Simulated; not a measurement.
# BaCrN3, CAM-B3LYP: a self-consistent calculation at fixed positions

Program: an electronic-structure code (development build), plane waves with its own PAW datasets. The cell is a known structure type with other elements put in, at an estimated volume. It was generated, and needn't be a real material.

## Input

Lengths are in Å, energies in eV and positions fractional. Keys for the starting density, mixing and convergence are left out.

```yaml
crystal:
  lattice:
    - [3.98097507, 0.0, 0.0]
    - [0.0, 3.98097507, 0.0]
    - [0.0, 0.0, 4.03155402]
  atoms:
    - { symbol: Ba, position: [0.0, 0.0, 0.0] }
    - { symbol: Cr, position: [0.5, 0.5, 0.476], spin: 3.0 }
    - { symbol: "N", position: [0.5, 0.5, 0.043] }
    - { symbol: "N", position: [0.0, 0.5, 0.533] }
    - { symbol: "N", position: [0.5, 0.0, 0.533] }
kpoints:
  mp_grid: { grid: [5, 5, 5], shift: [0, 0, 0] }
magnetization:
  spin_polarized: true
scf:
  occupations: { method: fermi_dirac }
hamiltonian:
  pseudopotentials: { kind: paw }
  xc: cam_b3lyp
basis:
  ecutwfc: 420
```

## Result

- Free energy: -10511.8387 eV per cell, -2102.3677 eV per atom (its zero depends on the PAW datasets)
- Energy extrapolated to zero smearing: -10511.8387 eV per cell
- Valence electrons: 39
- k-points at the start of the run: 18
- Spin: collinear
- Total spin moment of the cell: about 1.0 μB

Electrons near each atom are the smooth valence density's integral over a sphere (radii in Å: Ba 1.40, Cr 1.40, N 1.02). The spheres may overlap, only waves up to 11 Å⁻¹ are summed, and the values aren't ionic charges. The spin moments are the program's own, from other spheres that don't overlap.

| Atom | Electrons | Spin moment, μB |
|---|---|---|
| Ba 1 | 7.46 | 0.07 |
| Cr 2 | 14.50 | -1.61 |
| N 3 | 4.77 | 0.84 |
| N 4 | 4.77 | 0.72 |
| N 5 | 4.77 | 0.72 |

Long-wave Fourier components of the smooth valence density, as its integral over the cell times exp(-iG·r), in electrons:

| h k l | d, Å | Re | Im |
|---|---|---|---|
| 0 0 1 | 4.032 | -9.49 | -1.04 |
| 0 1 0 | 3.981 | -9.62 | 0.00 |
| 1 0 0 | 3.981 | -9.62 | 0.00 |
| 0 1 1 | 2.833 | 8.85 | 2.24 |
| 0 1 -1 | 2.833 | 8.85 | -2.24 |
| 1 0 1 | 2.833 | 8.85 | 2.24 |
| 1 0 -1 | 2.833 | 8.85 | -2.24 |
| 1 1 0 | 2.815 | 8.44 | 0.00 |
| 1 -1 0 | 2.815 | 8.44 | 0.00 |
| 1 1 1 | 2.308 | 1.89 | -2.99 |
| 1 1 -1 | 2.308 | 1.89 | 2.99 |
| 1 -1 1 | 2.308 | 1.89 | -2.99 |
| 1 -1 -1 | 2.308 | 1.89 | 2.99 |
| 0 0 2 | 2.016 | 12.4 | -0.64 |

This state isn't known to be the ground state. A hybrid can settle in a wrong state on a partly filled d or f shell, so these values are doubtful.
